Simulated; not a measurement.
# Co2Hf2, PBE: a self-consistent calculation at fixed positions

Program: an electronic-structure code (development build), plane waves with its own PAW datasets. The cell is disordered. It was generated, and needn't be a real material.

## Input

Lengths are in Å, energies in eV and positions fractional. Keys for the starting density, mixing and convergence are left out.

```yaml
crystal:
  lattice:
    - [3.939703, 0.366984, 0.294504]
    - [-0.526426, 4.152834, -0.521475]
    - [-0.325817, -0.886314, 4.114819]
  atoms:
    - { symbol: Co, position: [0.555462, 0.216305, 0.420632] }
    - { symbol: Co, position: [0.043065, 0.035884, 0.131843] }
    - { symbol: Hf, position: [0.069174, 0.63865, 0.531694] }
    - { symbol: Hf, position: [0.549635, 0.59727, 0.031638] }
kpoints:
  mp_grid: { grid: [5, 5, 5], shift: [0.5, 0.5, 0.0] }
magnetization:
  spin_polarized: false
scf:
  occupations: { method: fermi_dirac }
  lower_state_search: "off"
hamiltonian:
  pseudopotentials: { kind: paw }
  xc: pbe
basis:
  ecutwfc: 420
```

## Result

- Free energy: -41694.3922 eV per cell, -10423.5980 eV per atom (its zero depends on the PAW datasets)
- Energy extrapolated to zero smearing: -41694.3135 eV per cell
- Valence electrons: 86
- k-points at the start of the run: 63
- Spin: not polarised

Electrons near each atom are the smooth valence density's integral over a sphere (radii in Å: Co 1.39, Hf 1.40). The spheres may overlap, only waves up to 11 Å⁻¹ are summed, and the values aren't ionic charges.

| Atom | Electrons |
|---|---|
| Co 1 | 17.06 |
| Co 2 | 17.02 |
| Hf 3 | 24.28 |
| Hf 4 | 24.28 |

Long-wave Fourier components of the smooth valence density, as its integral over the cell times exp(-iG·r), in electrons:

| h k l | d, Å | Re | Im |
|---|---|---|---|
| 0 0 1 | 4.000 | -2.88 | -17.3 |
| 0 1 0 | 3.995 | -12.9 | 10.1 |
| 1 0 0 | 3.961 | -0.57 | -1.24 |
| 0 1 -1 | 3.425 | 12.4 | 16.4 |
| 1 -1 0 | 2.889 | 6.66 | -13.3 |
| 1 0 -1 | 2.871 | -14.5 | 3.13 |
| 1 0 1 | 2.761 | -10.1 | 8.77 |
| 1 1 0 | 2.742 | 17.8 | 8.94 |
| 1 -1 1 | 2.606 | 38.9 | 7.93 |
| 1 1 -1 | 2.576 | 22.6 | -29.6 |
| 0 1 1 | 2.461 | -4.75 | -3.42 |
| 1 -1 -1 | 2.145 | 38.0 | 26.1 |
| 0 1 -2 | 2.072 | -29.3 | 11.3 |
| 0 2 -1 | 2.070 | 25.0 | 4.69 |

This state isn't known to be the ground state.
